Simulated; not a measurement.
# NdV2, PBE: a self-consistent calculation at fixed positions

Program: an electronic-structure code (development build), plane waves with its own PAW datasets. The cell is a known structure type with other elements put in, then strained and with its atoms displaced. It was generated, and needn't be a real material.

## Input

Lengths are in Å, energies in eV and positions fractional. Keys for the starting density, mixing and convergence are left out.

```yaml
crystal:
  lattice:
    - [2.588509, 4.475814, -0.012998]
    - [-2.598069, 4.481334, -0.018485]
    - [0.005233, -0.017335, 4.892439]
  atoms:
    - { symbol: Nd, position: [0.994722, 0.925666, 0.995731], spin: 3, spin_axis: [1.0, 0.0, 0.0] }
    - { symbol: V, position: [0.344165, 0.341288, 0.494256], spin: 2, spin_axis: [-0.5, 0.86602, 0.0] }
    - { symbol: V, position: [0.684431, 0.634747, 0.532792], spin: 2, spin_axis: [-0.49999, -0.86603, 0.0] }
kpoints:
  mp_grid: { grid: [4, 4, 4], shift: [0.5, 0.5, 0.0] }
magnetization:
  noncollinear: true
  spin_orbit: false
scf:
  occupations: { method: fermi_dirac }
hamiltonian:
  pseudopotentials: { kind: paw }
  xc: pbe
basis:
  ecutwfc: 420
```

## Result

- Free energy: -13151.3283 eV per cell, -4383.7761 eV per atom (its zero depends on the PAW datasets)
- Energy extrapolated to zero smearing: -13151.1535 eV per cell
- Valence electrons: 40
- k-points at the start of the run: 32
- Spin: spinor wavefunctions
- Total spin moment of the cell: about (-4.5, 4.2, 0.0) μB

Electrons near each atom are the smooth valence density's integral over a sphere (radii in Å: Nd 1.40, V 1.40). The spheres may overlap, only waves up to 11 Å⁻¹ are summed, and the values aren't ionic charges. The spin moments are the program's own, under a smooth weight round each atom that overlaps its neighbours', so an atom can show some of a neighbour's spin and they needn't add up to the total.

| Atom | Electrons | Spin moment (x, y, z), μB |
|---|---|---|
| Nd 1 | 11.40 | -2.13, 2.50, 0.00 |
| V 2 | 11.67 | 0.48, 2.37, 0.00 |
| V 3 | 11.67 | -1.89, -1.49, 0.00 |

Long-wave Fourier components of the smooth valence density, as its integral over the cell times exp(-iG·r), in electrons:

| h k l | d, Å | Re | Im |
|---|---|---|---|
| 0 0 1 | 4.892 | -11.3 | 2.11 |
| 0 1 0 | 4.492 | -4.07 | 3.37 |
| 1 0 0 | 4.484 | -0.43 | 1.21 |
| 1 1 0 | 4.479 | -0.11 | 4.71 |
| 0 1 -1 | 3.318 | 18.8 | 5.08 |
| 1 1 -1 | 3.315 | 11.7 | 3.70 |
| 1 0 -1 | 3.308 | 17.6 | 0.00 |
| 1 0 1 | 3.303 | 13.8 | -0.71 |
| 0 1 1 | 3.300 | 15.4 | 3.35 |
| 1 1 1 | 3.292 | 15.3 | 2.73 |
| 1 -1 0 | 2.593 | 19.4 | -4.71 |
| 1 2 0 | 2.590 | 17.5 | 5.37 |
| 2 1 0 | 2.585 | 19.3 | 1.25 |
| 0 0 2 | 2.446 | 18.7 | -2.10 |

This state isn't known to be the ground state. An open f shell has many self-consistent states, and a run often ends in a higher one.
